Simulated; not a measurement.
# Ba2CoO6W, PBE: a self-consistent calculation at fixed positions

Program: an electronic-structure code (development build), plane waves with its own PAW datasets. The cell is strained, with displaced atoms. It was generated, and needn't be a real material.

## Input

Lengths are in Å, energies in eV and positions fractional. Keys for the starting density, mixing and convergence are left out.

```yaml
crystal:
  lattice:
    - [-0.033615, 4.072945, 4.100971]
    - [4.103963, 0.002077, 4.065279]
    - [4.096107, 4.029397, 0.009933]
  atoms:
    - { symbol: Ba, position: [0.232228, 0.269446, 0.239872] }
    - { symbol: Ba, position: [0.759396, 0.746707, 0.747165] }
    - { symbol: Co, position: [0.998953, 0.000203, 0.009999] }
    - { symbol: O, position: [0.729037, 0.263925, 0.277969] }
    - { symbol: O, position: [0.257254, 0.740379, 0.265415] }
    - { symbol: O, position: [0.270027, 0.735641, 0.73503] }
    - { symbol: O, position: [0.736378, 0.268714, 0.736941] }
    - { symbol: O, position: [0.259879, 0.270405, 0.74075] }
    - { symbol: O, position: [0.740398, 0.735185, 0.25794] }
    - { symbol: W, position: [0.502301, 0.50218, 0.496234] }
kpoints:
  mp_grid: { grid: [4, 4, 4], shift: [0.5, 0.5, 0.0] }
magnetization:
  spin_polarized: false
scf:
  occupations: { method: fermi_dirac }
  lower_state_search: "off"
hamiltonian:
  pseudopotentials: { kind: paw }
  xc: pbe
basis:
  ecutwfc: 420
```

## Result

- Free energy: -30821.8714 eV per cell, -3082.1871 eV per atom (its zero depends on the PAW datasets)
- Energy extrapolated to zero smearing: -30821.7986 eV per cell
- Valence electrons: 87
- k-points at the start of the run: 32
- Spin: not polarised

Electrons near each atom are the smooth valence density's integral over a sphere (radii in Å: Ba 1.40, Co 1.39, O 0.95, W 1.40). The spheres may overlap, only waves up to 11 Å⁻¹ are summed, and the values aren't ionic charges.

| Atom | Electrons |
|---|---|
| Ba 1 | 7.40 |
| Ba 2 | 7.39 |
| Co 3 | 16.37 |
| O 4 | 5.74 |
| O 5 | 5.72 |
| O 6 | 5.70 |
| O 7 | 5.71 |
| O 8 | 5.71 |
| O 9 | 5.72 |
| W 10 | 13.55 |

Long-wave Fourier components of the smooth valence density, as its integral over the cell times exp(-iG·r), in electrons:

| h k l | d, Å | Re | Im |
|---|---|---|---|
| 1 0 0 | 4.756 | 2.77 | 0.23 |
| 1 1 1 | 4.705 | 1.01 | -0.71 |
| 0 1 0 | 4.701 | 0.51 | 0.22 |
| 0 0 1 | 4.689 | 1.76 | -1.05 |
| 0 1 1 | 4.117 | 23.4 | -0.82 |
| 1 1 0 | 4.078 | 23.3 | 0.22 |
| 1 0 1 | 4.050 | 23.3 | -1.91 |
| 1 0 -1 | 2.906 | 17.1 | 0.41 |
| 1 -1 0 | 2.902 | 17.0 | 0.29 |
| 2 1 1 | 2.890 | 16.8 | -0.69 |
| 1 2 1 | 2.888 | 17.0 | -0.88 |
| 1 1 2 | 2.873 | 16.8 | -0.21 |
| 0 1 -1 | 2.858 | 16.6 | 0.67 |
| 1 -1 -1 | 2.490 | 7.17 | 1.01 |

This state isn't known to be the ground state.
